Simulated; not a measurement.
# NaScI2, PBEsol with spin-orbit coupling: a self-consistent calculation at fixed positions

Program: an electronic-structure code (development build), plane waves with its own PAW datasets. The cell is a known structure type with other elements put in, then strained and with its atoms displaced. It was generated, and needn't be a real material.

## Input

Lengths are in Å, energies in eV and positions fractional. Keys for the starting density, mixing and convergence are left out.

```yaml
crystal:
  lattice:
    - [4.173331, -0.043969, -0.004209]
    - [-2.124744, 3.642189, 0.000898]
    - [0.018176, -2.415852, 7.250877]
  atoms:
    - { symbol: Na, position: [0.497938, 0.982949, 0.504513] }
    - { symbol: Sc, position: [0.005971, 0.0151, 0.011566] }
    - { symbol: I, position: [0.325257, 0.621567, 0.797607] }
    - { symbol: I, position: [0.698578, 0.482545, 0.173956] }
kpoints:
  mp_grid: { grid: [5, 5, 3], shift: [0.0, 0.0, 0.5] }
magnetization:
  noncollinear: true
  spin_orbit: true
scf:
  occupations: { method: fermi_dirac }
hamiltonian:
  pseudopotentials: { kind: paw_fr }
  xc: pbesol
basis:
  ecutwfc: 420
```

## Result

- Free energy: -18459.6894 eV per cell, -4614.9223 eV per atom (its zero depends on the PAW datasets)
- Energy extrapolated to zero smearing: -18459.6402 eV per cell
- Valence electrons: 54
- k-points at the start of the run: 38
- Spin: spinor wavefunctions, with every site's spin moment under 0.01 μB

Electrons near each atom are the smooth valence density's integral over a sphere (radii in Å: Na 1.40, Sc 1.40, I 1.40). The spheres may overlap, only waves up to 11 Å⁻¹ are summed, and the values aren't ionic charges.

| Atom | Electrons |
|---|---|
| Na 1 | 8.22 |
| Sc 2 | 9.96 |
| I 3 | 15.23 |
| I 4 | 15.31 |

Long-wave Fourier components of the smooth valence density, as its integral over the cell times exp(-iG·r), in electrons:

| h k l | d, Å | Re | Im |
|---|---|---|---|
| 0 0 1 | 7.250 | 13.0 | 0.55 |
| 0 0 2 | 3.625 | -2.05 | -4.45 |
| 1 -1 0 | 3.599 | -0.54 | 0.89 |
| 0 1 -1 | 3.571 | 1.40 | -1.55 |
| 1 0 0 | 3.534 | -8.63 | 0.28 |
| 1 -1 1 | 3.458 | -5.94 | -8.17 |
| 0 1 0 | 3.434 | -5.32 | 6.66 |
| 1 0 -1 | 3.405 | -8.08 | 4.25 |
| 1 -1 -1 | 3.032 | 31.3 | 3.38 |
| 0 1 -2 | 3.014 | 29.7 | -7.80 |
| 1 0 1 | 2.989 | 27.1 | -0.60 |
| 1 -1 2 | 2.793 | -12.0 | -4.92 |
| 0 1 1 | 2.781 | -14.0 | 1.81 |
| 1 0 -2 | 2.768 | -7.16 | 1.93 |

This state isn't known to be the ground state.
